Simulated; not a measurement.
# Ca4OSb2, PBE: a self-consistent calculation at fixed positions

Program: an electronic-structure code (development build), plane waves with its own PAW datasets. The cell is strained, with displaced atoms. It was generated, and needn't be a real material.

## Input

Lengths are in Å, energies in eV and positions fractional. Keys for the starting density, mixing and convergence are left out.

```yaml
crystal:
  lattice:
    - [-0.102271, 4.755297, 0.069808]
    - [4.728222, -0.102271, -0.003574]
    - [2.319219, 2.204554, -8.255879]
  atoms:
    - { symbol: Ca, position: [0.525891, 0.00135, 0.997971] }
    - { symbol: Ca, position: [0.993039, 0.441374, 0.001798] }
    - { symbol: Ca, position: [0.353099, 0.353083, 0.318756] }
    - { symbol: Ca, position: [0.667467, 0.675505, 0.668085] }
    - { symbol: O, position: [0.50614, 0.497908, 0.966358] }
    - { symbol: Sb, position: [0.15675, 0.172412, 0.719874] }
    - { symbol: Sb, position: [0.877849, 0.878689, 0.264732] }
kpoints:
  mp_grid: { grid: [4, 4, 2], shift: [0.0, 0.5, 0.0] }
magnetization:
  spin_polarized: false
scf:
  occupations: { method: fermi_dirac, width: 0.0163 }
  lower_state_search: "off"
hamiltonian:
  pseudopotentials: { kind: paw }
  xc: pbe
basis:
  ecutwfc: 420
```

## Result

- Free energy: -20812.2259 eV per cell, -2973.1751 eV per atom (its zero depends on the PAW datasets)
- Energy extrapolated to zero smearing: -20812.2259 eV per cell
- Valence electrons: 76
- k-points at the start of the run: 16
- Spin: not polarised

Electrons near each atom are the smooth valence density's integral over a sphere (radii in Å: Ca 1.40, O 0.95, Sb 1.40). The spheres may overlap, only waves up to 11 Å⁻¹ are summed, and the values aren't ionic charges.

| Atom | Electrons |
|---|---|
| Ca 1 | 8.56 |
| Ca 2 | 8.59 |
| Ca 3 | 8.34 |
| Ca 4 | 8.37 |
| O 5 | 5.62 |
| Sb 6 | 13.22 |
| Sb 7 | 13.25 |

Long-wave Fourier components of the smooth valence density, as its integral over the cell times exp(-iG·r), in electrons:

| h k l | d, Å | Re | Im |
|---|---|---|---|
| 0 0 1 | 8.286 | 11.7 | 0.80 |
| 1 0 0 | 4.603 | 1.66 | 0.62 |
| 0 1 1 | 4.545 | 4.15 | -5.30 |
| 0 1 0 | 4.543 | 1.37 | -4.40 |
| 1 0 1 | 4.531 | 3.31 | -0.38 |
| 0 0 2 | 4.143 | -10.7 | -0.59 |
| 1 0 -1 | 3.655 | -9.57 | 4.19 |
| 0 1 2 | 3.592 | -7.87 | -3.28 |
| 0 1 -1 | 3.590 | -9.41 | 0.54 |
| 1 0 2 | 3.551 | -8.78 | -0.48 |
| 1 -1 0 | 3.425 | 25.0 | 4.04 |
| 1 1 1 | 3.280 | 23.6 | -6.03 |
| 1 -1 -1 | 3.189 | -13.7 | 1.66 |
| 1 -1 1 | 3.141 | -15.6 | 2.80 |

This state isn't known to be the ground state.
